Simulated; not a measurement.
# Cs2Re2Cl6, RPBE: a self-consistent calculation at fixed positions

Program: an electronic-structure code (development build), plane waves with its own PAW datasets. The cell is a known structure type with other elements put in, at an estimated volume. It was generated, and needn't be a real material.

## Input

Lengths are in Å, energies in eV and positions fractional. Keys for the starting density, mixing and convergence are left out.

```yaml
crystal:
  lattice:
    - [3.662037, 6.342833, 0.0]
    - [-3.662037, 6.342833, 0.0]
    - [0.0, 0.0, 6.282392]
  atoms:
    - { symbol: Cs, position: [0.3333, 0.3334, 0.75] }
    - { symbol: Cs, position: [0.6666, 0.6667, 0.25] }
    - { symbol: Re, position: [0.0, 0.0, 0.0014] }
    - { symbol: Re, position: [0.0, 0.0, 0.5014] }
    - { symbol: Cl, position: [0.1572, 0.6856, 0.2772] }
    - { symbol: Cl, position: [0.3144, 0.8428, 0.7772] }
    - { symbol: Cl, position: [0.1572, 0.1572, 0.2772] }
    - { symbol: Cl, position: [0.8428, 0.3144, 0.7772] }
    - { symbol: Cl, position: [0.6856, 0.1572, 0.2772] }
    - { symbol: Cl, position: [0.8428, 0.8428, 0.7772] }
kpoints:
  mp_grid: { grid: [3, 3, 3], shift: [0.0, 0.0, 0.5] }
magnetization:
  spin_polarized: false
scf:
  occupations: { method: fermi_dirac }
  lower_state_search: "off"
hamiltonian:
  pseudopotentials: { kind: paw }
  xc: rpbe
basis:
  ecutwfc: 420
```

## Result

- Free energy: -39628.9132 eV per cell, -3962.8913 eV per atom (its zero depends on the PAW datasets)
- Energy extrapolated to zero smearing: -39628.8051 eV per cell
- Valence electrons: 90
- k-points at the start of the run: 10
- Spin: not polarised

Electrons near each atom are the smooth valence density's integral over a sphere (radii in Å: Cs 1.40, Re 1.40, Cl 1.28). The spheres may overlap, only waves up to 11 Å⁻¹ are summed, and the values aren't ionic charges.

| Atom | Electrons |
|---|---|
| Cs 1 | 6.70 |
| Cs 2 | 6.70 |
| Re 3 | 13.45 |
| Re 4 | 13.45 |
| Cl 5 | 6.27 |
| Cl 6 | 6.27 |
| Cl 7 | 6.27 |
| Cl 8 | 6.27 |
| Cl 9 | 6.27 |
| Cl 10 | 6.27 |

Long-wave Fourier components of the smooth valence density, as its integral over the cell times exp(-iG·r), in electrons:

| h k l | d, Å | Re | Im |
|---|---|---|---|
| 0 1 0 | 6.343 | 27.6 | 0.00 |
| 1 0 0 | 6.343 | 27.6 | 0.00 |
| 1 1 0 | 6.343 | 27.6 | 0.00 |
| 0 1 1 | 4.463 | 1.46 | 1.34 |
| 0 1 -1 | 4.463 | -1.46 | 1.34 |
| 1 0 1 | 4.463 | 1.46 | 1.34 |
| 1 0 -1 | 4.463 | -1.46 | 1.34 |
| 1 1 1 | 4.463 | -1.46 | -1.34 |
| 1 1 -1 | 4.463 | 1.46 | -1.34 |
| 1 -1 0 | 3.662 | 19.3 | 0.01 |
| 1 2 0 | 3.662 | 19.3 | 0.00 |
| 2 1 0 | 3.662 | 19.3 | 0.00 |
| 0 2 0 | 3.171 | 2.86 | 0.00 |
| 2 0 0 | 3.171 | 2.86 | 0.00 |

This state isn't known to be the ground state.
